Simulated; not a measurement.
# Li2Fe2Rb2, PBEsol: a self-consistent calculation at fixed positions

Program: an electronic-structure code (development build), plane waves with its own PAW datasets. The cell is a known structure type with other elements put in, at an estimated volume. It was generated, and needn't be a real material.

## Input

Lengths are in Å, energies in eV and positions fractional. Keys for the starting density, mixing and convergence are left out.

```yaml
crystal:
  lattice:
    - [4.224132, 0.0, 0.0]
    - [0.0, 4.224132, 0.0]
    - [0.0, 0.0, 6.927232]
  atoms:
    - { symbol: Li, position: [0.0, 0.0, 0.0] }
    - { symbol: Li, position: [0.5, 0.5, 0.0] }
    - { symbol: Fe, position: [0.0, 0.5, 0.1798] }
    - { symbol: Fe, position: [0.5, 0.0, 0.8202] }
    - { symbol: Rb, position: [0.0, 0.5, 0.6576] }
    - { symbol: Rb, position: [0.5, 0.0, 0.3424] }
kpoints:
  mp_grid: { grid: [4, 4, 3], shift: [0.0, 0.0, 0.0] }
magnetization:
  spin_polarized: false
scf:
  occupations: { method: cold, width: 0.0855 }
  lower_state_search: "off"
hamiltonian:
  pseudopotentials: { kind: paw }
  xc: pbesol
basis:
  ecutwfc: 420
```

## Result

- Free energy: -15728.1546 eV per cell, -2621.3591 eV per atom (its zero depends on the PAW datasets)
- Energy extrapolated to zero smearing: -15728.1424 eV per cell
- Valence electrons: 56
- k-points at the start of the run: 12
- Spin: not polarised

Electrons near each atom are the smooth valence density's integral over a sphere (radii in Å: Li 1.40, Fe 1.40, Rb 1.40). The spheres may overlap, only waves up to 11 Å⁻¹ are summed, and the values aren't ionic charges.

| Atom | Electrons |
|---|---|
| Li 1 | 3.08 |
| Li 2 | 3.08 |
| Fe 3 | 15.32 |
| Fe 4 | 15.32 |
| Rb 5 | 7.55 |
| Rb 6 | 7.55 |

Long-wave Fourier components of the smooth valence density, as its integral over the cell times exp(-iG·r), in electrons:

| h k l | d, Å | Re | Im |
|---|---|---|---|
| 0 0 1 | 6.927 | 9.94 | 0.00 |
| 0 1 1 | 3.607 | 0.00 | 14.2 |
| 0 1 -1 | 3.607 | 0.00 | -14.2 |
| 1 0 1 | 3.607 | 0.00 | -14.2 |
| 1 0 -1 | 3.607 | 0.00 | 14.2 |
| 0 0 2 | 3.464 | -15.5 | 0.00 |
| 1 1 0 | 2.987 | -27.4 | 0.00 |
| 1 -1 0 | 2.987 | -27.4 | 0.00 |
| 1 1 1 | 2.743 | -1.71 | 0.00 |
| 1 1 -1 | 2.743 | -1.71 | 0.00 |
| 1 -1 1 | 2.743 | -1.71 | 0.00 |
| 1 -1 -1 | 2.743 | -1.71 | 0.00 |
| 0 1 2 | 2.678 | 0.00 | 23.0 |
| 0 1 -2 | 2.678 | 0.00 | -23.0 |

This state isn't known to be the ground state.
